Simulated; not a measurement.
# Tl2CdSnF4, PBEsol: a self-consistent calculation at fixed positions

Program: an electronic-structure code (development build), plane waves with its own PAW datasets. The cell is a known structure type with other elements put in, at an estimated volume. It was generated, and needn't be a real material.

## Input

Lengths are in Å, energies in eV and positions fractional. Keys for the starting density, mixing and convergence are left out.

```yaml
crystal:
  lattice:
    - [-3.658955, 3.658955, 3.134367]
    - [3.658955, -3.658955, 3.134367]
    - [3.658955, 3.658955, -3.134367]
  atoms:
    - { symbol: Tl, position: [0.5, 0.0, 0.5] }
    - { symbol: Tl, position: [0.0, 0.5, 0.5] }
    - { symbol: Cd, position: [0.5, 0.5, 0.0] }
    - { symbol: Sn, position: [0.0, 0.0, 0.0] }
    - { symbol: F, position: [0.42166, 0.42166, 0.36418] }
    - { symbol: F, position: [0.57834, 0.94252, 0.0] }
    - { symbol: F, position: [0.05748, 0.05748, 0.63582] }
    - { symbol: F, position: [0.94252, 0.57834, 0.0] }
kpoints:
  mp_grid: { grid: [4, 4, 4], shift: [0.0, 0.0, 0.0] }
magnetization:
  spin_polarized: false
scf:
  occupations: { method: methfessel_paxton, width: 0.1306 }
  lower_state_search: "off"
hamiltonian:
  pseudopotentials: { kind: paw }
  xc: pbesol
basis:
  ecutwfc: 420
```

## Result

- Free energy: -39926.1890 eV per cell, -4990.7736 eV per atom (its zero depends on the PAW datasets)
- Energy extrapolated to zero smearing: -39926.1899 eV per cell
- Valence electrons: 88
- k-points at the start of the run: 13
- Spin: not polarised

Electrons near each atom are the smooth valence density's integral over a sphere (radii in Å: Tl 1.40, Cd 1.40, Sn 1.40, F 0.96). The spheres may overlap, only waves up to 11 Å⁻¹ are summed, and the values aren't ionic charges.

| Atom | Electrons |
|---|---|
| Tl 1 | 11.14 |
| Tl 2 | 11.14 |
| Cd 3 | 18.57 |
| Sn 4 | 11.93 |
| F 5 | 6.60 |
| F 6 | 6.60 |
| F 7 | 6.60 |
| F 8 | 6.60 |

Long-wave Fourier components of the smooth valence density, as its integral over the cell times exp(-iG·r), in electrons:

| h k l | d, Å | Re | Im |
|---|---|---|---|
| 0 0 1 | 5.175 | 12.4 | 0.00 |
| 1 -1 0 | 5.175 | 12.4 | 0.00 |
| 0 1 0 | 4.761 | -5.34 | 0.00 |
| 0 1 -1 | 4.761 | -5.34 | 0.00 |
| 1 0 0 | 4.761 | -5.34 | 0.00 |
| 1 0 -1 | 4.761 | -5.34 | 0.00 |
| 1 -1 1 | 3.659 | 25.2 | 0.00 |
| 1 -1 -1 | 3.659 | 25.2 | 0.00 |
| 1 1 -1 | 3.134 | 14.1 | 0.00 |
| 0 1 1 | 2.901 | -5.64 | 14.7 |
| 0 1 -2 | 2.901 | -5.64 | 14.7 |
| 1 0 1 | 2.901 | -5.64 | 14.7 |
| 1 0 -2 | 2.901 | -5.64 | 14.7 |
| 1 -2 0 | 2.901 | -5.64 | 14.7 |

This state isn't known to be the ground state.
